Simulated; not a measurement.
# Er24Rh8, a composed functional: a self-consistent calculation at fixed positions

Program: an electronic-structure code (development build), plane waves with its own PAW datasets. The cell is a slab in vacuum. It was generated, and needn't be a real material.

## Input

Lengths are in Å, energies in eV and positions fractional. Keys for the starting density, mixing and convergence are left out.

```yaml
crystal:
  lattice:
    - [9.111298, 0.0, 0.0]
    - [-0.399066, 6.162377, 0.0]
    - [0.0, 0.0, 30.86972634]
  atoms:
    - { symbol: Er, position: [0.029647, 0.702768, 0.39408831] }
    - { symbol: Er, position: [0.008511, 0.727617, 0.62471818] }
    - { symbol: Er, position: [0.912491, 0.185646, 0.43086549] }
    - { symbol: Er, position: [0.910084, 0.215384, 0.65608602] }
    - { symbol: Er, position: [0.427276, 0.853455, 0.2821716] }
    - { symbol: Er, position: [0.399746, 0.852574, 0.50832428] }
    - { symbol: Er, position: [0.560434, 0.334854, 0.3093926] }
    - { symbol: Er, position: [0.513865, 0.361627, 0.53885175] }
    - { symbol: Er, position: [0.927041, 0.314421, 0.30691887] }
    - { symbol: Er, position: [0.903797, 0.377809, 0.54331594] }
    - { symbol: Er, position: [0.058611, 0.843088, 0.27535068] }
    - { symbol: Er, position: [0.028606, 0.866681, 0.50714209] }
    - { symbol: Er, position: [0.542178, 0.173467, 0.42735332] }
    - { symbol: Er, position: [0.489802, 0.234754, 0.65191929] }
    - { symbol: Er, position: [0.418743, 0.672395, 0.39109154] }
    - { symbol: Er, position: [0.386868, 0.735556, 0.62097279] }
    - { symbol: Er, position: [0.255286, 0.168871, 0.36237483] }
    - { symbol: Er, position: [0.198054, 0.189278, 0.58870186] }
    - { symbol: Er, position: [0.710504, 0.668827, 0.4627342] }
    - { symbol: Er, position: [0.690016, 0.682774, 0.69154948] }
    - { symbol: Er, position: [0.208498, 0.403451, 0.46681299] }
    - { symbol: Er, position: [0.174278, 0.44665, 0.70451536] }
    - { symbol: Er, position: [0.7483, 0.863302, 0.34255209] }
    - { symbol: Er, position: [0.714554, 0.916129, 0.57878246] }
    - { symbol: Rh, position: [0.221954, 0.940575, 0.43832415] }
    - { symbol: Rh, position: [0.176536, 0.995407, 0.6781271] }
    - { symbol: Rh, position: [0.739854, 0.436447, 0.37478708] }
    - { symbol: Rh, position: [0.696438, 0.485906, 0.61086833] }
    - { symbol: Rh, position: [0.242188, 0.563784, 0.32092471] }
    - { symbol: Rh, position: [0.231494, 0.595504, 0.55928164] }
    - { symbol: Rh, position: [0.731232, 0.1012, 0.49531406] }
    - { symbol: Rh, position: [0.68208, 0.124096, 0.72464933] }
kpoints:
  mp_grid: { grid: [2, 3, 1], shift: [0.5, 0.5, 0.0] }
magnetization:
  spin_polarized: false
scf:
  occupations: { method: fermi_dirac, width: 0.0271 }
  lower_state_search: "off"
hamiltonian:
  pseudopotentials: { kind: paw }
  xc:
    exchange: { pbe: { weight: 1.0, kappa: 0.914, mu: 0.2399 } }
    correlation: { pbe: { weight: 1.0, beta: 0.077 } }
efield:
  axis: 3
  dipole_correction: true
basis:
  ecutwfc: 420
```

## Result

- Free energy: -341962.1197 eV per cell, -10686.3162 eV per atom (its zero depends on the PAW datasets)
- Energy extrapolated to zero smearing: -341961.0385 eV per cell
- Valence electrons: 664
- k-points at the start of the run: 3
- Spin: not polarised

Electrons near each atom are the smooth valence density's integral over a sphere (radii in Å: Er 1.40, Rh 1.40). The spheres may overlap, only waves up to 11 Å⁻¹ are summed, and the values aren't ionic charges.

| Atom | Electrons |
|---|---|
| Er 1 | 20.13 |
| Er 2 | 20.11 |
| Er 3 | 20.16 |
| Er 4 | 20.07 |
| Er 5 | 20.09 |
| Er 6 | 20.15 |
| Er 7 | 20.09 |
| Er 8 | 20.07 |
| Er 9 | 20.03 |
| Er 10 | 20.12 |
| Er 11 | 20.02 |
| Er 12 | 20.09 |
| Er 13 | 20.11 |
| Er 14 | 20.07 |
| Er 15 | 20.09 |
| Er 16 | 20.17 |
| Er 17 | 20.10 |
| Er 18 | 20.11 |
| Er 19 | 20.04 |
| Er 20 | 19.98 |
| Er 21 | 20.04 |
| Er 22 | 19.98 |
| Er 23 | 20.05 |
| Er 24 | 20.07 |
| Rh 25 | 16.41 |
| Rh 26 | 16.15 |
| Rh 27 | 16.34 |
| Rh 28 | 16.33 |
| Rh 29 | 16.26 |
| Rh 30 | 16.44 |
| Rh 31 | 16.42 |
| Rh 32 | 15.97 |

Long-wave Fourier components of the smooth valence density, as the integral over the cell of the density times exp(-iG·r), in electrons:

| h k l | d, Å | Re | Im |
|---|---|---|---|
| 0 0 1 | 30.870 | -451 | -16.6 |
| 0 0 2 | 15.435 | 51.8 | 3.16 |
| 0 0 3 | 10.290 | 135 | 17.6 |
| 1 0 0 | 9.092 | 2.87 | -3.51 |
| 1 0 1 | 8.722 | -16.2 | 3.15 |
| 1 0 -1 | 8.722 | 13.5 | 0.72 |
| 1 0 2 | 7.834 | 1.56 | -4.04 |
| 1 0 -2 | 7.834 | -2.82 | 5.07 |
| 0 0 4 | 7.717 | -46.2 | -8.17 |
| 1 0 3 | 6.814 | 14.0 | 0.31 |
| 1 0 -3 | 6.814 | -14.4 | -2.59 |
| 0 0 5 | 6.174 | -64.7 | -20.6 |
| 0 1 0 | 6.162 | -2.09 | -0.25 |
| 0 1 1 | 6.043 | 26.6 | -4.28 |

This state isn't known to be the ground state. Spin polarisation was switched off, and a magnetic state may lie much lower.
